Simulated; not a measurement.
# H4O8Br4, r2SCAN: a self-consistent calculation at fixed positions

Program: an electronic-structure code (development build), plane waves with its own PAW datasets. The cell is a known structure type with other elements put in, then strained and with its atoms displaced. It was generated, and needn't be a real material.

## Input

Lengths are in Å, energies in eV and positions fractional. Keys for the starting density, mixing and convergence are left out.

```yaml
crystal:
  lattice:
    - [6.408128, 0.044832, 0.093333]
    - [0.024799, 3.590574, -0.102499]
    - [0.126552, -0.251255, 8.804259]
  atoms:
    - { symbol: H, position: [0.297351, 0.251502, 0.38784] }
    - { symbol: H, position: [0.199598, 0.755094, 0.886649] }
    - { symbol: H, position: [0.798355, 0.249718, 0.112178] }
    - { symbol: H, position: [0.702848, 0.745185, 0.615461] }
    - { symbol: O, position: [0.378261, 0.252534, 0.46069] }
    - { symbol: O, position: [0.123985, 0.754526, 0.962167] }
    - { symbol: O, position: [0.882104, 0.252324, 0.037857] }
    - { symbol: O, position: [0.622886, 0.750303, 0.54076] }
    - { symbol: O, position: [0.193921, 0.251078, 0.082534] }
    - { symbol: O, position: [0.306227, 0.750485, 0.584129] }
    - { symbol: O, position: [0.694337, 0.248396, 0.416927] }
    - { symbol: O, position: [0.807336, 0.749477, 0.916829] }
    - { symbol: Br, position: [0.050784, 0.750758, 0.319231] }
    - { symbol: Br, position: [0.445848, 0.248433, 0.818179] }
    - { symbol: Br, position: [0.555463, 0.75509, 0.180862] }
    - { symbol: Br, position: [0.948284, 0.249131, 0.679957] }
kpoints:
  mp_grid: { grid: [3, 5, 2], shift: [0.0, 0.5, 0.0] }
magnetization:
  spin_polarized: false
scf:
  occupations: { method: fermi_dirac, width: 0.039 }
  lower_state_search: "off"
hamiltonian:
  pseudopotentials: { kind: paw }
  xc: r2scan
basis:
  ecutwfc: 500
```

## Result

- Free energy: -15743.1083 eV per cell, -983.9443 eV per atom (its zero depends on the PAW datasets)
- Energy extrapolated to zero smearing: -15743.0760 eV per cell
- Valence electrons: 80
- k-points at the start of the run: 16
- Spin: not polarised

Electrons near each atom are the smooth valence density's integral over a sphere (radii in Å: H 0.66, O 0.95, Br 1.40). The spheres may overlap, only waves up to 11 Å⁻¹ are summed, and the values aren't ionic charges.

| Atom | Electrons |
|---|---|
| H 1 | 1.46 |
| H 2 | 1.56 |
| H 3 | 1.47 |
| H 4 | 1.43 |
| O 5 | 5.65 |
| O 6 | 5.68 |
| O 7 | 5.65 |
| O 8 | 5.64 |
| O 9 | 5.10 |
| O 10 | 5.10 |
| O 11 | 5.10 |
| O 12 | 5.10 |
| Br 13 | 5.78 |
| Br 14 | 5.78 |
| Br 15 | 5.78 |
| Br 16 | 5.78 |

Long-wave Fourier components of the smooth valence density, as its integral over the cell times exp(-iG·r), in electrons:

| h k l | d, Å | Re | Im |
|---|---|---|---|
| 0 0 1 | 8.791 | 0.01 | 0.12 |
| 1 0 0 | 6.406 | 0.22 | -0.06 |
| 1 0 1 | 5.251 | 14.2 | -0.28 |
| 1 0 -1 | 5.106 | 13.9 | -0.09 |
| 0 0 2 | 4.395 | 17.2 | -0.16 |
| 1 0 2 | 3.675 | -2.86 | -0.08 |
| 0 1 0 | 3.586 | 0.20 | 0.01 |
| 1 0 -2 | 3.575 | 3.37 | -0.20 |
| 0 1 -1 | 3.389 | 2.94 | 0.07 |
| 0 1 1 | 3.256 | -3.11 | 0.07 |
| 2 0 0 | 3.203 | -4.67 | 0.04 |
| 1 1 0 | 3.149 | -0.21 | -0.08 |
| 1 -1 0 | 3.109 | 0.09 | 0.00 |
| 2 0 1 | 3.038 | -6.83 | -0.14 |

This state isn't known to be the ground state.
